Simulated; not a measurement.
# Ca2Ni2Ga4, PBE: a self-consistent calculation at fixed positions

Program: an electronic-structure code (development build), plane waves with its own PAW datasets. The cell matches entry 8103269 of the Crystallography Open Database, at 0.984 times its volume per atom.

## Input

Lengths are in Å, energies in eV and positions fractional. Keys for the starting density, mixing and convergence are left out.

```yaml
crystal:
  lattice:
    - [4.036601, 0.0, 0.0]
    - [2.018301, -5.154879, 0.0]
    - [0.0, 0.0, -6.922844]
  atoms:
    - { symbol: Ca, position: [0.4421, 0.1158, 0.25] }
    - { symbol: Ca, position: [0.5579, 0.8842, 0.75] }
    - { symbol: Ni, position: [0.2814, 0.4372, 0.75] }
    - { symbol: Ni, position: [0.7186, 0.5628, 0.25] }
    - { symbol: Ga, position: [0.1608, 0.6784, 0.4432] }
    - { symbol: Ga, position: [0.8392, 0.3216, 0.9432] }
    - { symbol: Ga, position: [0.8392, 0.3216, 0.5568] }
    - { symbol: Ga, position: [0.1608, 0.6784, 0.0568] }
kpoints:
  mp_grid: { grid: [5, 4, 3], shift: [0.5, 0.0, 0.0] }
magnetization:
  spin_polarized: false
scf:
  occupations: { method: fermi_dirac }
  lower_state_search: "off"
hamiltonian:
  pseudopotentials: { kind: paw }
  xc: pbe
basis:
  ecutwfc: 420
```

## Result

- Free energy: -30449.2675 eV per cell, -3806.1584 eV per atom (its zero depends on the PAW datasets)
- Energy extrapolated to zero smearing: -30449.1968 eV per cell
- Valence electrons: 108
- k-points at the start of the run: 22
- Spin: not polarised

Electrons near each atom are the smooth valence density's integral over a sphere (radii in Å: Ca 1.40, Ni 1.38, Ga 1.40). The spheres may overlap, only waves up to 11 Å⁻¹ are summed, and the values aren't ionic charges.

| Atom | Electrons |
|---|---|
| Ca 1 | 8.52 |
| Ca 2 | 8.52 |
| Ni 3 | 17.85 |
| Ni 4 | 17.85 |
| Ga 5 | 12.16 |
| Ga 6 | 12.16 |
| Ga 7 | 12.16 |
| Ga 8 | 12.16 |

Long-wave Fourier components of the smooth valence density, as its integral over the cell times exp(-iG·r), in electrons:

| h k l | d, Å | Re | Im |
|---|---|---|---|
| 0 1 0 | 5.155 | -37.9 | 0.00 |
| 0 1 1 | 4.135 | 15.7 | 0.00 |
| 0 1 -1 | 4.135 | -15.7 | 0.00 |
| 1 0 0 | 3.759 | 3.34 | 0.00 |
| 1 1 0 | 3.759 | 3.34 | 0.00 |
| 0 0 2 | 3.461 | -12.1 | 0.00 |
| 1 0 1 | 3.303 | 12.4 | 0.00 |
| 1 0 -1 | 3.303 | -12.4 | 0.00 |
| 1 1 1 | 3.303 | -12.4 | 0.00 |
| 1 1 -1 | 3.303 | 12.4 | 0.00 |
| 0 1 2 | 2.874 | 4.93 | 0.00 |
| 0 1 -2 | 2.874 | 4.93 | 0.00 |
| 1 2 0 | 2.617 | -23.7 | 0.00 |
| 1 -1 0 | 2.617 | -23.7 | 0.00 |

This state isn't known to be the ground state.
